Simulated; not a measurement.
# Ba2Fe2P2F2, r2SCAN: a self-consistent calculation at fixed positions

Program: an electronic-structure code (development build), plane waves with its own PAW datasets. The cell is a known structure type with other elements put in, then strained and with its atoms displaced. It was generated, and needn't be a real material.

## Input

Lengths are in Å, energies in eV and positions fractional. Keys for the starting density, mixing and convergence are left out.

```yaml
crystal:
  lattice:
    - [4.196104, -0.152284, 0.156774]
    - [-0.152284, 4.231909, 0.083788]
    - [0.356517, 0.190542, 9.362031]
  atoms:
    - { symbol: Ba, position: [0.233946, 0.246867, 0.337751] }
    - { symbol: Ba, position: [0.757791, 0.730632, 0.668118] }
    - { symbol: Fe, position: [0.251778, 0.740097, 0.995076], spin: 4.0 }
    - { symbol: Fe, position: [0.746477, 0.247994, 0.006237], spin: -4.0 }
    - { symbol: P, position: [0.758829, 0.762808, 0.139038] }
    - { symbol: P, position: [0.257128, 0.237577, 0.852051] }
    - { symbol: F, position: [0.259687, 0.749313, 0.499959] }
    - { symbol: F, position: [0.748849, 0.244823, 0.492917] }
kpoints:
  mp_grid: { grid: [4, 4, 2], shift: [0.0, 0.0, 0.0] }
magnetization:
  spin_polarized: true
scf:
  occupations: { method: fermi_dirac }
hamiltonian:
  pseudopotentials: { kind: paw }
  xc: r2scan
basis:
  ecutwfc: 500
```

## Result

- Free energy: -24048.1173 eV per cell, -3006.0147 eV per atom (its zero depends on the PAW datasets)
- Energy extrapolated to zero smearing: -24048.0935 eV per cell
- Valence electrons: 76
- k-points at the start of the run: 20
- Spin: collinear
- Total spin moment of the cell: about 0.0 μB

Electrons near each atom are the smooth valence density's integral over a sphere (radii in Å: Ba 1.40, Fe 1.40, P 1.39, F 0.96). The spheres may overlap, only waves up to 11 Å⁻¹ are summed, and the values aren't ionic charges. The spin moments are the program's own, from other spheres that don't overlap.

| Atom | Electrons | Spin moment, μB |
|---|---|---|
| Ba 1 | 7.38 | 0.00 |
| Ba 2 | 7.36 | 0.00 |
| Fe 3 | 15.36 | 2.97 |
| Fe 4 | 15.35 | -2.95 |
| P 5 | 4.62 | 0.00 |
| P 6 | 4.56 | 0.00 |
| F 7 | 6.75 | 0.00 |
| F 8 | 6.75 | 0.00 |

Long-wave Fourier components of the smooth valence density, as its integral over the cell times exp(-iG·r), in electrons:

| h k l | d, Å | Re | Im |
|---|---|---|---|
| 0 0 1 | 9.335 | 13.8 | -0.10 |
| 0 0 2 | 4.668 | 32.6 | 0.50 |
| 0 1 0 | 4.221 | -0.55 | -0.07 |
| 1 0 0 | 4.178 | -0.05 | 0.02 |
| 1 0 1 | 3.929 | -3.40 | -0.16 |
| 0 1 1 | 3.911 | -5.66 | -0.38 |
| 0 1 -1 | 3.783 | 4.92 | 0.90 |
| 1 0 -1 | 3.708 | 2.46 | 0.66 |
| 1 0 2 | 3.241 | 11.1 | -0.06 |
| 0 1 2 | 3.202 | 9.32 | 0.44 |
| 0 0 3 | 3.112 | 15.5 | -1.73 |
| 1 -1 0 | 3.087 | -23.3 | 0.73 |
| 0 1 -2 | 3.064 | -9.05 | -0.36 |
| 1 0 -2 | 3.000 | -11.6 | -0.04 |

This state isn't known to be the ground state.
